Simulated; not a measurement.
# Y2SbSnNi2, PBE: a self-consistent calculation at fixed positions

Program: an electronic-structure code (development build), plane waves with its own PAW datasets. The cell is a crystal's, with a point defect. It was generated, and needn't be a real material.

## Input

Lengths are in Å, energies in eV and positions fractional. Keys for the starting density, mixing and convergence are left out.

```yaml
crystal:
  lattice:
    - [-3.129928, 6.480401, 3.167005]
    - [3.179042, 0.019695, 3.176729]
    - [3.173052, 3.24892, 0.025685]
  atoms:
    - { symbol: "Y", position: [0.231965, 0.767968, 0.429599] }
    - { symbol: "Y", position: [0.74594, 0.283461, 0.52581] }
    - { symbol: Sb, position: [0.031063, 0.019642, 0.975737] }
    - { symbol: Sn, position: [0.516833, 0.495493, 0.95661] }
    - { symbol: Ni, position: [0.07416, 0.336599, 0.348946] }
    - { symbol: Ni, position: [0.617944, 0.934436, 0.230599] }
kpoints:
  mp_grid: { grid: [3, 5, 5], shift: [0.5, 0.5, 0.5] }
magnetization:
  spin_polarized: false
scf:
  occupations: { method: fermi_dirac }
  lower_state_search: "off"
hamiltonian:
  pseudopotentials: { kind: paw }
  xc: pbe
basis:
  ecutwfc: 420
```

## Result

- Free energy: -31888.0677 eV per cell, -5314.6780 eV per atom (its zero depends on the PAW datasets)
- Energy extrapolated to zero smearing: -31888.0089 eV per cell
- Valence electrons: 87
- k-points at the start of the run: 38
- Spin: not polarised

Electrons near each atom are the smooth valence density's integral over a sphere (radii in Å: Y 1.40, Sb 1.40, Sn 1.40, Ni 1.38). The spheres may overlap, only waves up to 11 Å⁻¹ are summed, and the values aren't ionic charges.

| Atom | Electrons |
|---|---|
| Y 1 | 9.03 |
| Y 2 | 9.11 |
| Sb 3 | 13.37 |
| Sn 4 | 12.46 |
| Ni 5 | 17.97 |
| Ni 6 | 17.74 |

Long-wave Fourier components of the smooth valence density, as its integral over the cell times exp(-iG·r), in electrons:

| h k l | d, Å | Re | Im |
|---|---|---|---|
| 1 0 0 | 7.339 | 4.18 | 2.66 |
| 1 0 1 | 3.885 | -8.29 | 2.23 |
| 0 1 1 | 3.842 | 7.64 | -1.80 |
| 0 1 0 | 3.823 | 6.10 | -8.39 |
| 1 1 1 | 3.708 | 11.7 | 29.1 |
| 1 -1 0 | 3.678 | -0.01 | 23.4 |
| 2 0 0 | 3.670 | 16.4 | -34.5 |
| 0 0 1 | 3.668 | 0.30 | -24.4 |
| 2 0 1 | 3.240 | 0.03 | -2.00 |
| 1 -1 -1 | 3.164 | 3.37 | -17.6 |
| 1 1 0 | 3.161 | 3.28 | -7.52 |
| 2 1 1 | 2.951 | -8.35 | -0.60 |
| 2 -1 0 | 2.929 | 1.13 | -0.84 |
| 1 0 -1 | 2.892 | -8.94 | 4.41 |

This state isn't known to be the ground state.
